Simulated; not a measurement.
# Gd2SeO2, r2SCAN: a self-consistent calculation at fixed positions

Program: an electronic-structure code (development build), plane waves with its own PAW datasets. The cell is a known structure type with other elements put in, then strained and with its atoms displaced. It was generated, and needn't be a real material.

## Input

Lengths are in Å, energies in eV and positions fractional. Keys for the starting density, mixing and convergence are left out.

```yaml
crystal:
  lattice:
    - [2.084772, 3.614113, -0.001606]
    - [-2.071094, 3.606216, -0.003204]
    - [0.002763, -0.004801, 7.179846]
  atoms:
    - { symbol: Gd, position: [0.325959, 0.352304, 0.297162] }
    - { symbol: Gd, position: [0.687758, 0.645121, 0.699283] }
    - { symbol: Se, position: [0.998414, 0.013775, 0.013485] }
    - { symbol: O, position: [0.316416, 0.331247, 0.64026] }
    - { symbol: O, position: [0.679445, 0.634726, 0.370565] }
kpoints:
  mp_grid: { grid: [5, 5, 3], shift: [0.5, 0.0, 0.0] }
magnetization:
  spin_polarized: false
scf:
  occupations: { method: fermi_dirac }
  lower_state_search: standard
hamiltonian:
  pseudopotentials: { kind: paw }
  xc: r2scan
basis:
  ecutwfc: 500
```

## Result

- Free energy: -25300.8712 eV per cell, -5060.1742 eV per atom (its zero depends on the PAW datasets)
- Energy extrapolated to zero smearing: -25300.6481 eV per cell
- Valence electrons: 64
- k-points at the start of the run: 38
- Spin: not polarised

Electrons near each atom are the smooth valence density's integral over a sphere (radii in Å: Gd 1.40, Se 1.40, O 0.95). The spheres may overlap, only waves up to 11 Å⁻¹ are summed, and the values aren't ionic charges.

| Atom | Electrons |
|---|---|
| Gd 1 | 15.67 |
| Gd 2 | 15.67 |
| Se 3 | 15.00 |
| O 4 | 5.63 |
| O 5 | 5.64 |

Long-wave Fourier components of the smooth valence density, as its integral over the cell times exp(-iG·r), in electrons:

| h k l | d, Å | Re | Im |
|---|---|---|---|
| 0 0 1 | 7.180 | -2.42 | -1.12 |
| 1 1 0 | 3.610 | -4.16 | -1.16 |
| 1 0 0 | 3.608 | -2.20 | 0.49 |
| 0 1 0 | 3.596 | -8.31 | -1.82 |
| 0 0 2 | 3.590 | -8.78 | -2.42 |
| 1 1 -1 | 3.227 | 5.25 | 2.29 |
| 1 0 1 | 3.224 | 4.31 | -0.53 |
| 1 0 -1 | 3.224 | 29.5 | -0.28 |
| 1 1 1 | 3.224 | 30.1 | -2.61 |
| 0 1 -1 | 3.217 | 30.2 | -0.37 |
| 0 1 1 | 3.213 | 8.10 | -1.50 |
| 1 1 -2 | 2.547 | 19.3 | -1.23 |
| 1 0 2 | 2.545 | 18.3 | -1.48 |
| 1 0 -2 | 2.545 | 13.8 | 2.55 |

This state isn't known to be the ground state.
